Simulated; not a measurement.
# PbNiO3, revPBE0: a self-consistent calculation at fixed positions

Program: an electronic-structure code (development build), plane waves with its own PAW datasets. The cell is a known structure type with other elements put in, at an estimated volume. It was generated, and needn't be a real material.

## Input

Lengths are in Å, energies in eV and positions fractional. Keys for the starting density, mixing and convergence are left out.

```yaml
crystal:
  lattice:
    - [3.8211328, 0.0, 0.0]
    - [0.0, 3.8211328, 0.0]
    - [0.0, 0.0, 4.02881035]
  atoms:
    - { symbol: Pb, position: [0.0, 0.0, 0.0] }
    - { symbol: Ni, position: [0.5, 0.5, 0.5347], spin: 2.0 }
    - { symbol: O, position: [0.5, 0.5, 0.102] }
    - { symbol: O, position: [0.5, 0.0, 0.605] }
    - { symbol: O, position: [0.0, 0.5, 0.605] }
kpoints:
  mp_grid: { grid: [5, 5, 5], shift: [0, 0, 0] }
magnetization:
  spin_polarized: true
scf:
  occupations: { method: fermi_dirac, width: 0.0695 }
hamiltonian:
  pseudopotentials: { kind: paw }
  xc: revpbe0
basis:
  ecutwfc: 420
```

## Result

- Free energy: -19455.7211 eV per cell, -3891.1442 eV per atom (its zero depends on the PAW datasets)
- Energy extrapolated to zero smearing: -19455.7197 eV per cell
- Valence electrons: 50
- k-points at the start of the run: 18
- Spin: collinear
- Total spin moment of the cell: about 0.0 μB

Electrons near each atom are the smooth valence density's integral over a sphere (radii in Å: Pb 1.40, Ni 1.38, O 0.95). The spheres may overlap, only waves up to 11 Å⁻¹ are summed, and the values aren't ionic charges. The spin moments are the program's own, from other spheres that don't overlap.

| Atom | Electrons | Spin moment, μB |
|---|---|---|
| Pb 1 | 11.72 | -0.09 |
| Ni 2 | 18.53 | 0.94 |
| O 3 | 5.64 | -0.34 |
| O 4 | 5.64 | -0.25 |
| O 5 | 5.64 | -0.25 |

Long-wave Fourier components of the smooth valence density, as its integral over the cell times exp(-iG·r), in electrons:

| h k l | d, Å | Re | Im |
|---|---|---|---|
| 0 0 1 | 4.029 | -9.14 | 6.40 |
| 0 1 0 | 3.821 | -10.6 | 0.00 |
| 1 0 0 | 3.821 | -10.6 | 0.00 |
| 0 1 1 | 2.772 | 16.0 | -0.23 |
| 0 1 -1 | 2.772 | 16.0 | 0.23 |
| 1 0 1 | 2.772 | 16.0 | -0.23 |
| 1 0 -1 | 2.772 | 16.0 | 0.23 |
| 1 1 0 | 2.702 | 15.1 | 0.00 |
| 1 -1 0 | 2.702 | 15.1 | 0.00 |
| 1 1 1 | 2.244 | 2.40 | -3.95 |
| 1 1 -1 | 2.244 | 2.40 | 3.95 |
| 1 -1 1 | 2.244 | 2.40 | -3.95 |
| 1 -1 -1 | 2.244 | 2.40 | 3.95 |
| 0 0 2 | 2.014 | 16.3 | -13.2 |

This state isn't known to be the ground state.
